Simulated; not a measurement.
# Ba3Si2Ir2, PBE: a self-consistent calculation at fixed positions

Program: an electronic-structure code (development build), plane waves with its own PAW datasets. The cell is a known structure type with other elements put in, then strained and with its atoms displaced. It was generated, and needn't be a real material.

## Input

Lengths are in Å, energies in eV and positions fractional. Keys for the starting density, mixing and convergence are left out.

```yaml
crystal:
  lattice:
    - [0.000559, 0.039094, 5.237249]
    - [4.312508, -0.06497, 0.000463]
    - [2.004753, 10.090029, -2.543106]
  atoms:
    - { symbol: Ba, position: [0.023697, 0.518934, 0.996832] }
    - { symbol: Si, position: [0.360724, 0.684099, 0.738138] }
    - { symbol: Si, position: [0.577655, 0.348438, 0.235661] }
    - { symbol: Ir, position: [0.438484, 0.056231, 0.884883] }
    - { symbol: Ir, position: [0.547115, 0.894995, 0.127873] }
    - { symbol: Ba, position: [0.180859, 0.758193, 0.382578] }
    - { symbol: Ba, position: [0.826, 0.209389, 0.644636] }
kpoints:
  mp_grid: { grid: [4, 4, 2], shift: [0.5, 0.0, 0.0] }
magnetization:
  spin_polarized: false
scf:
  occupations: { method: fermi_dirac }
  lower_state_search: "off"
hamiltonian:
  pseudopotentials: { kind: paw }
  xc: pbe
basis:
  ecutwfc: 420
```

## Result

- Free energy: -42993.1065 eV per cell, -6141.8724 eV per atom (its zero depends on the PAW datasets)
- Energy extrapolated to zero smearing: -42993.0234 eV per cell
- Valence electrons: 72
- k-points at the start of the run: 16
- Spin: not polarised

Electrons near each atom are the smooth valence density's integral over a sphere (radii in Å: Ba 1.40, Si 1.40, Ir 1.40). The spheres may overlap, only waves up to 11 Å⁻¹ are summed, and the values aren't ionic charges.

| Atom | Electrons |
|---|---|
| Ba 1 | 7.36 |
| Si 2 | 3.17 |
| Si 3 | 3.30 |
| Ir 4 | 15.88 |
| Ir 5 | 15.97 |
| Ba 6 | 7.34 |
| Ba 7 | 7.36 |

Long-wave Fourier components of the smooth valence density, as its integral over the cell times exp(-iG·r), in electrons:

| h k l | d, Å | Re | Im |
|---|---|---|---|
| 0 0 1 | 10.138 | 20.4 | 0.30 |
| 1 0 0 | 5.089 | -18.3 | -3.11 |
| 0 0 2 | 5.069 | 1.38 | -0.58 |
| 1 0 -1 | 5.052 | -17.7 | -3.38 |
| 0 1 0 | 4.243 | 16.4 | 4.58 |
| 0 1 1 | 4.191 | 22.2 | 3.54 |
| 1 0 1 | 4.170 | -13.7 | 1.08 |
| 1 0 -2 | 4.110 | -10.7 | -3.52 |
| 0 1 -1 | 3.685 | -2.52 | 0.00 |
| 0 1 2 | 3.586 | 0.14 | 1.98 |
| 0 0 3 | 3.379 | -3.87 | 0.38 |
| 1 1 0 | 3.329 | -14.7 | -2.33 |
| 1 -1 -1 | 3.327 | -15.1 | 2.02 |
| 1 0 2 | 3.230 | 18.5 | -1.25 |

This state isn't known to be the ground state.
